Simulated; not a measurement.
# SiHgF6, PBE: a self-consistent calculation at fixed positions

Program: an electronic-structure code (development build), plane waves with its own PAW datasets. The cell is a known structure type with other elements put in, then strained and with its atoms displaced. It was generated, and needn't be a real material.

## Input

Lengths are in Å, energies in eV and positions fractional. Keys for the starting density, mixing and convergence are left out.

```yaml
crystal:
  lattice:
    - [2.616396, 4.537092, -0.104182]
    - [-2.590602, 4.5222, -0.057665]
    - [-2.64043, 1.41961, 4.576095]
  atoms:
    - { symbol: Si, position: [0.011525, 0.003606, 0.007495] }
    - { symbol: Hg, position: [0.512032, 0.988049, 0.507563] }
    - { symbol: F, position: [0.246077, 0.859089, 0.765442] }
    - { symbol: F, position: [0.902362, 0.495307, 0.757232] }
    - { symbol: F, position: [0.618374, 0.134198, 0.754898] }
    - { symbol: F, position: [0.766884, 0.154546, 0.251328] }
    - { symbol: F, position: [0.103998, 0.522407, 0.235894] }
    - { symbol: F, position: [0.401361, 0.837862, 0.244495] }
kpoints:
  mp_grid: { grid: [4, 5, 4], shift: [0.0, 0.0, 0.5] }
magnetization:
  spin_polarized: false
scf:
  occupations: { method: fermi_dirac }
  lower_state_search: "off"
hamiltonian:
  pseudopotentials: { kind: paw }
  xc: pbe
basis:
  ecutwfc: 420
```

## Result

- Free energy: -19297.3406 eV per cell, -2412.1676 eV per atom (its zero depends on the PAW datasets)
- Energy extrapolated to zero smearing: -19297.3402 eV per cell
- Valence electrons: 66
- k-points at the start of the run: 40
- Spin: not polarised

Electrons near each atom are the smooth valence density's integral over a sphere (radii in Å: Si 1.40, Hg 1.40, F 0.96). The spheres may overlap, only waves up to 11 Å⁻¹ are summed, and the values aren't ionic charges.

| Atom | Electrons |
|---|---|
| Si 1 | 3.46 |
| Hg 2 | 18.90 |
| F 3 | 6.68 |
| F 4 | 6.71 |
| F 5 | 6.70 |
| F 6 | 6.66 |
| F 7 | 6.68 |
| F 8 | 6.70 |

Long-wave Fourier components of the smooth valence density, as its integral over the cell times exp(-iG·r), in electrons:

| h k l | d, Å | Re | Im |
|---|---|---|---|
| 0 0 1 | 4.577 | -12.2 | 0.65 |
| 1 1 0 | 4.346 | -12.2 | -0.27 |
| 0 1 1 | 4.276 | -13.0 | 1.33 |
| 1 0 0 | 4.255 | -12.5 | 1.39 |
| 1 0 -1 | 3.837 | 18.9 | -1.36 |
| 0 1 0 | 3.770 | 18.1 | 2.04 |
| 1 1 1 | 3.719 | 17.8 | -2.52 |
| 1 1 -1 | 2.784 | 10.0 | 1.65 |
| 0 1 2 | 2.727 | 9.91 | 0.11 |
| 1 0 1 | 2.692 | 9.78 | -2.02 |
| 2 1 0 | 2.617 | -2.17 | 0.12 |
| 1 2 1 | 2.605 | -3.46 | 0.90 |
| 1 -1 -1 | 2.603 | -3.90 | -1.20 |
| 1 0 -2 | 2.383 | -10.3 | -0.35 |

This state isn't known to be the ground state.
